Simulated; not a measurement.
# IrSrSi2, r2SCAN: a self-consistent calculation at fixed positions

Program: an electronic-structure code (development build), plane waves with its own PAW datasets. The cell is a known structure type with other elements put in, then strained and with its atoms displaced. It was generated, and needn't be a real material.

## Input

Lengths are in Å, energies in eV and positions fractional. Keys for the starting density, mixing and convergence are left out.

```yaml
crystal:
  lattice:
    - [0.010998, 3.153849, 3.201048]
    - [3.362753, -0.034607, 3.246654]
    - [3.374131, 3.210832, -0.045985]
  atoms:
    - { symbol: Ir, position: [0.027138, 0.960575, 0.992039] }
    - { symbol: Sr, position: [0.47047, 0.469323, 0.535215] }
    - { symbol: Si, position: [0.336856, 0.230518, 0.17867] }
    - { symbol: Si, position: [0.714639, 0.740232, 0.780459] }
kpoints:
  mp_grid: { grid: [5, 5, 5], shift: [0.0, 0.5, 0.0] }
magnetization:
  spin_polarized: false
scf:
  occupations: { method: cold, width: 0.0823 }
  lower_state_search: "off"
hamiltonian:
  pseudopotentials: { kind: paw }
  xc: r2scan
basis:
  ecutwfc: 500
```

## Result

- Free energy: -16780.9181 eV per cell, -4195.2295 eV per atom (its zero depends on the PAW datasets)
- Energy extrapolated to zero smearing: -16780.9182 eV per cell
- Valence electrons: 35
- k-points at the start of the run: 63
- Spin: not polarised

Electrons near each atom are the smooth valence density's integral over a sphere (radii in Å: Ir 1.40, Sr 1.40, Si 1.40). The spheres may overlap, only waves up to 11 Å⁻¹ are summed, and the values aren't ionic charges.

| Atom | Electrons |
|---|---|
| Ir 1 | 15.91 |
| Sr 2 | 8.47 |
| Si 3 | 3.34 |
| Si 4 | 3.29 |

Long-wave Fourier components of the smooth valence density, as its integral over the cell times exp(-iG·r), in electrons:

| h k l | d, Å | Re | Im |
|---|---|---|---|
| 0 0 1 | 3.818 | 7.41 | 2.10 |
| 0 1 0 | 3.801 | 6.01 | 1.84 |
| 1 1 1 | 3.744 | 6.23 | 0.61 |
| 1 0 0 | 3.728 | 4.79 | -2.94 |
| 0 1 1 | 3.363 | 13.3 | 2.50 |
| 1 1 0 | 3.246 | 13.0 | 2.91 |
| 1 0 1 | 3.199 | 13.0 | -1.37 |
| 1 2 1 | 2.336 | 10.4 | 3.87 |
| 1 0 -1 | 2.335 | 10.4 | -0.51 |
| 1 1 2 | 2.326 | 10.8 | 1.20 |
| 0 1 -1 | 2.311 | 10.5 | 2.61 |
| 1 -1 0 | 2.310 | 10.2 | -3.10 |
| 2 1 1 | 2.247 | 10.0 | 0.64 |
| 0 1 2 | 2.021 | 3.02 | 2.48 |

This state isn't known to be the ground state.
